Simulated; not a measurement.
# ZnNiCu2, PBE: a self-consistent calculation at fixed positions

Program: an electronic-structure code (development build), plane waves with its own PAW datasets. The cell is strained, with displaced atoms. It was generated, and needn't be a real material.

## Input

Lengths are in Å, energies in eV and positions fractional. Keys for the starting density, mixing and convergence are left out.

```yaml
crystal:
  lattice:
    - [3.642833, -0.002717, 0.021683]
    - [-0.002717, 3.671394, -0.026297]
    - [0.021683, -0.026297, 3.608979]
  atoms:
    - { symbol: Zn, position: [0.497762, 0.522329, 0.971082] }
    - { symbol: Ni, position: [0.970543, 0.98861, 0.942598] }
    - { symbol: Cu, position: [0.98655, 0.478546, 0.480321] }
    - { symbol: Cu, position: [0.502966, 0.01198, 0.47045] }
kpoints:
  mp_grid: { grid: [5, 5, 5], shift: [0.5, 0.5, 0.5] }
magnetization:
  spin_polarized: false
scf:
  occupations: { method: fermi_dirac }
  lower_state_search: "off"
hamiltonian:
  pseudopotentials: { kind: paw }
  xc: pbe
basis:
  ecutwfc: 420
```

## Result

- Free energy: -22409.4625 eV per cell, -5602.3656 eV per atom (its zero depends on the PAW datasets)
- Energy extrapolated to zero smearing: -22409.4429 eV per cell
- Valence electrons: 68
- k-points at the start of the run: 63
- Spin: not polarised

Electrons near each atom are the smooth valence density's integral over a sphere (radii in Å: Zn 1.40, Ni 1.38, Cu 1.40). The spheres may overlap, only waves up to 11 Å⁻¹ are summed, and the values aren't ionic charges.

| Atom | Electrons |
|---|---|
| Zn 1 | 11.64 |
| Ni 2 | 17.75 |
| Cu 3 | 18.81 |
| Cu 4 | 18.81 |

Long-wave Fourier components of the smooth valence density, as the integral over the cell of the density times exp(-iG·r), in electrons:

| h k l | d, Å | Re | Im |
|---|---|---|---|
| 0 1 0 | 3.671 | 5.69 | -0.94 |
| 1 0 0 | 3.643 | 5.22 | 4.23 |
| 0 0 1 | 3.608 | -8.08 | 2.06 |
| 0 1 -1 | 2.592 | 5.19 | 2.51 |
| 1 -1 0 | 2.587 | -6.87 | 2.53 |
| 1 1 0 | 2.584 | -6.82 | 0.56 |
| 1 0 1 | 2.579 | 3.26 | 4.48 |
| 0 1 1 | 2.555 | 3.31 | 6.87 |
| 1 0 -1 | 2.548 | 4.46 | -3.09 |
| 1 -1 1 | 2.122 | 39.4 | 10.9 |
| 1 1 -1 | 2.103 | 40.2 | -5.26 |
| 1 1 1 | 2.099 | 38.2 | 11.7 |
| 1 -1 -1 | 2.084 | 40.2 | -6.35 |
| 0 2 0 | 1.836 | 35.9 | 0.98 |

This state isn't known to be the ground state. Spin polarisation was switched off, and a magnetic state may lie much lower.
